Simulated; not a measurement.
# Ge2ThPd2, r2SCAN0: a self-consistent calculation at fixed positions

Program: an electronic-structure code (development build), plane waves with its own PAW datasets. The cell is a known structure type with other elements put in, at an estimated volume. It was generated, and needn't be a real material.

## Input

Lengths are in Å, energies in eV and positions fractional. Keys for the starting density, mixing and convergence are left out.

```yaml
crystal:
  lattice:
    - [0.0, 4.334349, 0.0]
    - [4.334349, 0.0, 0.0]
    - [2.167174, 2.167174, -5.151771]
  atoms:
    - { symbol: Ge, position: [0.3765, 0.3765, 0.247] }
    - { symbol: Ge, position: [0.6235, 0.6235, 0.753] }
    - { symbol: Th, position: [0.0, 0.0, 0.0] }
    - { symbol: Pd, position: [0.75, 0.25, 0.5] }
    - { symbol: Pd, position: [0.25, 0.75, 0.5] }
kpoints:
  mp_grid: { grid: [3, 3, 2], shift: [0, 0, 0] }
magnetization:
  spin_polarized: false
scf:
  occupations: { method: fermi_dirac }
hamiltonian:
  pseudopotentials: { kind: paw }
  xc: r2scan0
basis:
  ecutwfc: 500
```

## Result

The hybrid ran on the mesh above. Its free energy and density were then corrected to a 5×5×4 mesh, by adding the change that an r2SCAN run showed between the two meshes.

- Free energy: -35819.0508 eV per cell, -7163.8102 eV per atom (its zero depends on the PAW datasets)
- Valence electrons: 76
- k-points at the start of the run: 8
- Spin: not polarised

Electrons near each atom are the smooth valence density's integral over a sphere (radii in Å: Ge 1.40, Th 1.40, Pd 1.40). The spheres may overlap, only waves up to 11 Å⁻¹ are summed, and the values aren't ionic charges.

| Atom | Electrons |
|---|---|
| Ge 1 | 13.20 |
| Ge 2 | 13.20 |
| Th 3 | 8.30 |
| Pd 4 | 17.54 |
| Pd 5 | 17.54 |

Long-wave Fourier components of the smooth valence density, as its integral over the cell times exp(-iG·r), in electrons:

| h k l | d, Å | Re | Im |
|---|---|---|---|
| 0 0 1 | 5.152 | -22.6 | 0.00 |
| 0 1 0 | 3.995 | -9.97 | 0.00 |
| 0 1 1 | 3.995 | -9.97 | 0.00 |
| 1 0 0 | 3.995 | -9.97 | 0.00 |
| 1 0 1 | 3.995 | -9.97 | 0.00 |
| 1 1 1 | 3.065 | -0.48 | 0.00 |
| 1 -1 0 | 3.065 | -0.49 | 0.00 |
| 0 1 2 | 2.692 | 15.3 | 0.00 |
| 1 0 2 | 2.692 | 15.3 | 0.00 |
| 0 1 -1 | 2.692 | 15.3 | 0.00 |
| 1 0 -1 | 2.692 | 15.3 | 0.00 |
| 1 1 0 | 2.634 | 23.9 | 0.00 |
| 1 1 2 | 2.634 | 23.9 | 0.00 |
| 1 -1 1 | 2.634 | 23.9 | 0.00 |

This state isn't known to be the ground state.
